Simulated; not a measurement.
# FeF6Rb2K, a composed functional: a self-consistent calculation at fixed positions

Program: an electronic-structure code (development build), plane waves with its own PAW datasets. The cell is a slab in vacuum. It was generated, and needn't be a real material.

## Input

Lengths are in Å, energies in eV and positions fractional. Keys for the starting density, mixing and convergence are left out.

```yaml
crystal:
  lattice:
    - [6.117964, 0.0, 0.0]
    - [3.019866, -5.249462, 0.0]
    - [0.0, 0.0, 20.97596639]
  atoms:
    - { symbol: Fe, position: [0.305748, 0.291266, 0.59477433] }
    - { symbol: F, position: [0.248061, 0.821748, 0.40879035] }
    - { symbol: F, position: [0.818419, 0.253975, 0.40973593] }
    - { symbol: F, position: [0.013431, 0.433311, 0.54240946] }
    - { symbol: F, position: [0.445602, 0.009284, 0.54326137] }
    - { symbol: F, position: [0.448993, 0.433411, 0.54331233] }
    - { symbol: F, position: [0.822878, 0.816992, 0.40522567] }
    - { symbol: Rb, position: [0.297259, 0.29636, 0.4154514] }
    - { symbol: Rb, position: [0.964725, 0.961823, 0.53368645] }
    - { symbol: K, position: [0.632825, 0.630644, 0.47411301] }
kpoints:
  mp_grid: { grid: [4, 4, 1], shift: [0.5, 0.0, 0.0] }
magnetization:
  spin_polarized: false
scf:
  occupations: { method: fermi_dirac }
  lower_state_search: "off"
hamiltonian:
  pseudopotentials: { kind: paw }
  xc:
    exchange: { pbe: { weight: 1.0, kappa: 0.846, mu: 0.1333 } }
    correlation: lyp
efield:
  axis: 3
  dipole_correction: true
basis:
  ecutwfc: 420
```

## Result

- Free energy: -17203.7948 eV per cell, -1720.3795 eV per atom (its zero depends on the PAW datasets)
- Energy extrapolated to zero smearing: -17203.5919 eV per cell
- Valence electrons: 85
- k-points at the start of the run: 8
- Spin: not polarised

Electrons near each atom are the smooth valence density's integral over a sphere (radii in Å: Fe 1.40, F 0.96, Rb 1.40, K 1.40). The spheres may overlap, only waves up to 11 Å⁻¹ are summed, and the values aren't ionic charges.

| Atom | Electrons |
|---|---|
| Fe 1 | 15.96 |
| F 2 | 6.52 |
| F 3 | 6.52 |
| F 4 | 6.65 |
| F 5 | 6.67 |
| F 6 | 6.67 |
| F 7 | 6.51 |
| Rb 8 | 7.42 |
| Rb 9 | 7.43 |
| K 10 | 7.97 |

Long-wave Fourier components of the smooth valence density, as its integral over the cell times exp(-iG·r), in electrons:

| h k l | d, Å | Re | Im |
|---|---|---|---|
| 0 0 1 | 20.976 | -75.7 | -1.25 |
| 0 0 2 | 10.488 | 51.4 | 0.85 |
| 0 0 3 | 6.992 | -20.3 | 2.15 |
| 1 0 0 | 5.303 | -5.17 | -12.1 |
| 1 1 0 | 5.269 | -11.5 | 7.22 |
| 0 1 0 | 5.250 | -3.95 | -13.3 |
| 0 0 4 | 5.244 | -7.55 | -7.47 |
| 1 0 1 | 5.141 | 13.8 | 5.34 |
| 1 0 -1 | 5.141 | -4.08 | 14.2 |
| 1 1 1 | 5.110 | 5.07 | -13.8 |
| 1 1 -1 | 5.110 | 14.4 | 3.09 |
| 0 1 1 | 5.092 | 13.3 | 7.48 |
| 0 1 -1 | 5.092 | -5.58 | 14.3 |
| 1 0 2 | 4.732 | -19.0 | 3.37 |

This state isn't known to be the ground state.
